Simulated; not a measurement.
# Tl2Se2, PBEsol: a self-consistent calculation at fixed positions

Program: an electronic-structure code (development build), plane waves with its own PAW datasets. The cell is a known structure type with other elements put in, at an estimated volume. It was generated, and needn't be a real material.

## Input

Lengths are in Å, energies in eV and positions fractional. Keys for the starting density, mixing and convergence are left out.

```yaml
crystal:
  lattice:
    - [3.05399, 2.90613, 0.0]
    - [3.05399, -2.90613, 0.0]
    - [0.992401, 0.0, -11.338657]
  atoms:
    - { symbol: Tl, position: [0.8018, 0.8018, 0.3518] }
    - { symbol: Tl, position: [0.1982, 0.1982, 0.6482] }
    - { symbol: Se, position: [0.7311, 0.7311, 0.5971] }
    - { symbol: Se, position: [0.2689, 0.2689, 0.4029] }
kpoints:
  mp_grid: { grid: [4, 4, 2], shift: [0.5, 0.5, 0.5] }
magnetization:
  spin_polarized: false
scf:
  occupations: { method: fermi_dirac }
  lower_state_search: "off"
hamiltonian:
  pseudopotentials: { kind: paw }
  xc: pbesol
basis:
  ecutwfc: 420
```

## Result

- Free energy: -33439.7147 eV per cell, -8359.9287 eV per atom (its zero depends on the PAW datasets)
- Energy extrapolated to zero smearing: -33439.6450 eV per cell
- Valence electrons: 58
- k-points at the start of the run: 10
- Spin: not polarised

Electrons near each atom are the smooth valence density's integral over a sphere (radii in Å: Tl 1.40, Se 1.40). The spheres may overlap, only waves up to 11 Å⁻¹ are summed, and the values aren't ionic charges.

| Atom | Electrons |
|---|---|
| Tl 1 | 11.20 |
| Tl 2 | 11.20 |
| Se 3 | 14.86 |
| Se 4 | 14.86 |

Long-wave Fourier components of the smooth valence density, as the integral over the cell of the density times exp(-iG·r), in electrons:

| h k l | d, Å | Re | Im |
|---|---|---|---|
| 0 0 1 | 11.339 | -40.2 | 0.00 |
| 0 0 2 | 5.669 | 3.61 | 0.00 |
| 0 1 0 | 4.203 | 2.74 | 0.00 |
| 1 0 0 | 4.203 | 2.74 | 0.00 |
| 0 1 1 | 4.021 | -1.94 | 0.00 |
| 1 0 1 | 4.021 | -1.94 | 0.00 |
| 0 1 -1 | 3.866 | 0.26 | 0.00 |
| 1 0 -1 | 3.866 | 0.26 | 0.00 |
| 0 0 3 | 3.780 | 22.4 | 0.00 |
| 0 1 2 | 3.478 | 5.29 | 0.00 |
| 1 0 2 | 3.478 | 5.29 | 0.00 |
| 0 1 -2 | 3.283 | -10.0 | 0.00 |
| 1 0 -2 | 3.283 | -10.0 | 0.00 |
| 1 1 0 | 3.042 | -32.4 | 0.00 |

This state isn't known to be the ground state.
